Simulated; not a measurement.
# Ir4Er4Si4, PBE: a self-consistent calculation at fixed positions

Program: an electronic-structure code (development build), plane waves with its own PAW datasets. The cell matches entry 1535244 of the Crystallography Open Database, at 0.984 times its volume per atom.

## Input

Lengths are in Å, energies in eV and positions fractional. Keys for the starting density, mixing and convergence are left out.

```yaml
crystal:
  lattice:
    - [6.698275, 0.0, 0.0]
    - [0.0, 4.138925, 0.0]
    - [0.0, 0.0, 7.409482]
  atoms:
    - { symbol: Ir, position: [0.34306, 0.25, 0.436] }
    - { symbol: Ir, position: [0.15694, 0.75, 0.936] }
    - { symbol: Ir, position: [0.84306, 0.25, 0.064] }
    - { symbol: Ir, position: [0.65694, 0.75, 0.564] }
    - { symbol: Er, position: [0.99364, 0.25, 0.68644] }
    - { symbol: Er, position: [0.50636, 0.75, 0.18644] }
    - { symbol: Er, position: [0.49364, 0.25, 0.81356] }
    - { symbol: Er, position: [0.00636, 0.75, 0.31356] }
    - { symbol: Si, position: [0.2053, 0.25, 0.1129] }
    - { symbol: Si, position: [0.2947, 0.75, 0.6129] }
    - { symbol: Si, position: [0.7053, 0.25, 0.3871] }
    - { symbol: Si, position: [0.7947, 0.75, 0.8871] }
kpoints:
  mp_grid: { grid: [3, 4, 3], shift: [0.5, 0.5, 0.5] }
magnetization:
  spin_polarized: false
scf:
  occupations: { method: fermi_dirac }
  lower_state_search: "off"
hamiltonian:
  pseudopotentials: { kind: paw }
  xc: pbe
basis:
  ecutwfc: 420
```

## Result

- Free energy: -98639.7984 eV per cell, -8219.9832 eV per atom (its zero depends on the PAW datasets)
- Energy extrapolated to zero smearing: -98638.6968 eV per cell
- Valence electrons: 172
- k-points at the start of the run: 8
- Spin: not polarised

Electrons near each atom are the smooth valence density's integral over a sphere (radii in Å: Ir 1.40, Er 1.40, Si 1.40). The spheres may overlap, only waves up to 11 Å⁻¹ are summed, and the values aren't ionic charges.

| Atom | Electrons |
|---|---|
| Ir 1 | 16.17 |
| Ir 2 | 16.17 |
| Ir 3 | 16.17 |
| Ir 4 | 16.17 |
| Er 5 | 20.18 |
| Er 6 | 20.18 |
| Er 7 | 20.18 |
| Er 8 | 20.18 |
| Si 9 | 3.80 |
| Si 10 | 3.80 |
| Si 11 | 3.80 |
| Si 12 | 3.80 |

Long-wave Fourier components of the smooth valence density, as its integral over the cell times exp(-iG·r), in electrons:

| h k l | d, Å | Re | Im |
|---|---|---|---|
| 1 0 1 | 4.969 | 1.61 | 0.00 |
| 1 0 -1 | 4.969 | 1.61 | 0.00 |
| 0 0 2 | 3.705 | -11.9 | 0.00 |
| 0 1 1 | 3.613 | 37.1 | 0.00 |
| 0 1 -1 | 3.613 | -37.1 | 0.00 |
| 2 0 0 | 3.349 | 39.8 | 0.00 |
| 1 0 2 | 3.242 | 22.5 | 0.00 |
| 1 0 -2 | 3.242 | -22.5 | 0.00 |
| 1 1 1 | 3.180 | 27.8 | 0.00 |
| 1 1 -1 | 3.180 | 27.8 | 0.00 |
| 1 -1 1 | 3.180 | -27.8 | 0.00 |
| 1 -1 -1 | 3.180 | -27.8 | 0.00 |
| 2 0 1 | 3.052 | 8.63 | 0.00 |
| 2 0 -1 | 3.052 | -8.63 | 0.00 |

This state isn't known to be the ground state.
